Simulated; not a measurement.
# NbGaOs6C2, r2SCAN: a self-consistent calculation at fixed positions

Program: an electronic-structure code (development build), plane waves with its own PAW datasets. The cell is a crystal's, with a point defect. It was generated, and needn't be a real material.

## Input

Lengths are in Å, energies in eV and positions fractional. Keys for the starting density, mixing and convergence are left out.

```yaml
crystal:
  lattice:
    - [7.884918, 0.351329, -0.149234]
    - [0.175664, 3.864129, 0.112704]
    - [-0.074617, 0.112704, 4.013654]
  atoms:
    - { symbol: Nb, position: [0.997831, 0.000327, 0.043763] }
    - { symbol: Ga, position: [0.499158, 0.032979, 0.980109] }
    - { symbol: Os, position: [0.007419, 0.46631, 0.521118] }
    - { symbol: Os, position: [0.498798, 0.48959, 0.43385] }
    - { symbol: Os, position: [0.243247, 0.954668, 0.51299] }
    - { symbol: Os, position: [0.749544, 0.009193, 0.48715] }
    - { symbol: Os, position: [0.250497, 0.461667, 0.979183] }
    - { symbol: Os, position: [0.774019, 0.56214, 0.053425] }
    - { symbol: C, position: [0.260826, 0.495787, 0.56024] }
    - { symbol: C, position: [0.748326, 0.462482, 0.506287] }
kpoints:
  mp_grid: { grid: [3, 5, 5], shift: [0.0, 0.0, 0.0] }
magnetization:
  spin_polarized: false
scf:
  occupations: { method: methfessel_paxton, width: 0.0238 }
  lower_state_search: "off"
hamiltonian:
  pseudopotentials: { kind: paw }
  xc: r2scan
basis:
  ecutwfc: 500
```

## Result

- Free energy: -77234.9008 eV per cell, -7723.4901 eV per atom (its zero depends on the PAW datasets)
- Energy extrapolated to zero smearing: -77234.9007 eV per cell
- Valence electrons: 130
- k-points at the start of the run: 38
- Spin: not polarised

Electrons near each atom are the smooth valence density's integral over a sphere (radii in Å: Nb 1.40, Ga 1.40, Os 1.40, C 1.06). The spheres may overlap, only waves up to 11 Å⁻¹ are summed, and the values aren't ionic charges.

| Atom | Electrons |
|---|---|
| Nb 1 | 11.76 |
| Ga 2 | 12.38 |
| Os 3 | 15.65 |
| Os 4 | 15.57 |
| Os 5 | 15.81 |
| Os 6 | 15.82 |
| Os 7 | 15.90 |
| Os 8 | 15.71 |
| C 9 | 5.30 |
| C 10 | 4.96 |

Long-wave Fourier components of the smooth valence density, as its integral over the cell times exp(-iG·r), in electrons:

| h k l | d, Å | Re | Im |
|---|---|---|---|
| 1 0 0 | 7.856 | 1.94 | -0.86 |
| 0 0 1 | 4.006 | -9.37 | -5.39 |
| 2 0 0 | 3.928 | -8.84 | 2.23 |
| 0 1 0 | 3.847 | -8.41 | -1.86 |
| 1 0 -1 | 3.630 | -9.27 | -1.99 |
| 1 1 0 | 3.587 | -4.65 | 2.99 |
| 1 0 1 | 3.510 | 5.93 | 1.50 |
| 1 -1 0 | 3.337 | -0.03 | 0.44 |
| 2 1 0 | 2.884 | 0.36 | -9.32 |
| 2 0 -1 | 2.865 | 2.45 | 6.45 |
| 0 1 1 | 2.862 | 3.71 | 2.50 |
| 2 0 1 | 2.748 | 4.40 | 1.60 |
| 1 1 1 | 2.723 | -14.4 | -2.16 |
| 0 1 -1 | 2.696 | 1.06 | -2.06 |

This state isn't known to be the ground state.
